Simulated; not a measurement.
# EuSi12, PBE: a self-consistent calculation at fixed positions

Program: an electronic-structure code (development build), plane waves with its own PAW datasets. The cell is a known structure type with other elements put in, then strained and with its atoms displaced. It was generated, and needn't be a real material.

## Input

Lengths are in Å, energies in eV and positions fractional. Keys for the starting density, mixing and convergence are left out.

```yaml
crystal:
  lattice:
    - [-0.000157, 4.879816, 4.740009]
    - [4.716746, 0.036586, 4.703266]
    - [4.751339, 4.877667, 0.001992]
  atoms:
    - { symbol: Eu, position: [0.976133, 0.943133, 0.023695] }
    - { symbol: Si, position: [0.48375, 0.521765, 0.795999] }
    - { symbol: Si, position: [0.813498, 0.194605, 0.504498] }
    - { symbol: Si, position: [0.50117, 0.500008, 0.153209] }
    - { symbol: Si, position: [0.161782, 0.881167, 0.456037] }
    - { symbol: Si, position: [0.889688, 0.492777, 0.48917] }
    - { symbol: Si, position: [0.460632, 0.875588, 0.168923] }
    - { symbol: Si, position: [0.168813, 0.477801, 0.52411] }
    - { symbol: Si, position: [0.46747, 0.195601, 0.833804] }
    - { symbol: Si, position: [0.872731, 0.504199, 0.157677] }
    - { symbol: Si, position: [0.497439, 0.796456, 0.526061] }
    - { symbol: Si, position: [0.192793, 0.458885, 0.830607] }
    - { symbol: Si, position: [0.51275, 0.146425, 0.510565] }
kpoints:
  mp_grid: { grid: [3, 4, 3], shift: [0.5, 0.5, 0.0] }
magnetization:
  spin_polarized: false
scf:
  occupations: { method: fermi_dirac }
  lower_state_search: "off"
hamiltonian:
  pseudopotentials: { kind: paw }
  xc: pbe
basis:
  ecutwfc: 420
```

## Result

- Free energy: -16374.2430 eV per cell, -1259.5572 eV per atom (its zero depends on the PAW datasets)
- Energy extrapolated to zero smearing: -16373.7530 eV per cell
- Valence electrons: 65
- k-points at the start of the run: 18
- Spin: not polarised

Electrons near each atom are the smooth valence density's integral over a sphere (radii in Å: Eu 1.40, Si 1.40). The spheres may overlap, only waves up to 11 Å⁻¹ are summed, and the values aren't ionic charges.

| Atom | Electrons |
|---|---|
| Eu 1 | 14.71 |
| Si 2 | 4.58 |
| Si 3 | 4.16 |
| Si 4 | 3.54 |
| Si 5 | 4.02 |
| Si 6 | 4.16 |
| Si 7 | 4.06 |
| Si 8 | 4.26 |
| Si 9 | 4.71 |
| Si 10 | 3.83 |
| Si 11 | 4.30 |
| Si 12 | 4.68 |
| Si 13 | 3.97 |

Long-wave Fourier components of the smooth valence density, as its integral over the cell times exp(-iG·r), in electrons:

| h k l | d, Å | Re | Im |
|---|---|---|---|
| 1 0 0 | 5.524 | 6.14 | -0.40 |
| 1 1 1 | 5.522 | 4.56 | 5.48 |
| 0 0 1 | 5.521 | 5.21 | -1.38 |
| 0 1 0 | 5.467 | 4.78 | 3.16 |
| 1 0 1 | 4.860 | 13.1 | -2.60 |
| 0 1 1 | 4.734 | 13.6 | 1.28 |
| 1 1 0 | 4.720 | 9.95 | 5.80 |
| 1 1 2 | 3.404 | 6.01 | 2.34 |
| 2 1 1 | 3.400 | 5.81 | 6.40 |
| 1 -1 0 | 3.379 | 6.13 | -1.81 |
| 0 1 -1 | 3.373 | 4.80 | 6.44 |
| 1 0 -1 | 3.355 | 5.84 | 3.99 |
| 1 2 1 | 3.330 | 2.58 | 7.57 |
| 2 1 2 | 2.926 | 12.0 | 4.45 |

This state isn't known to be the ground state.
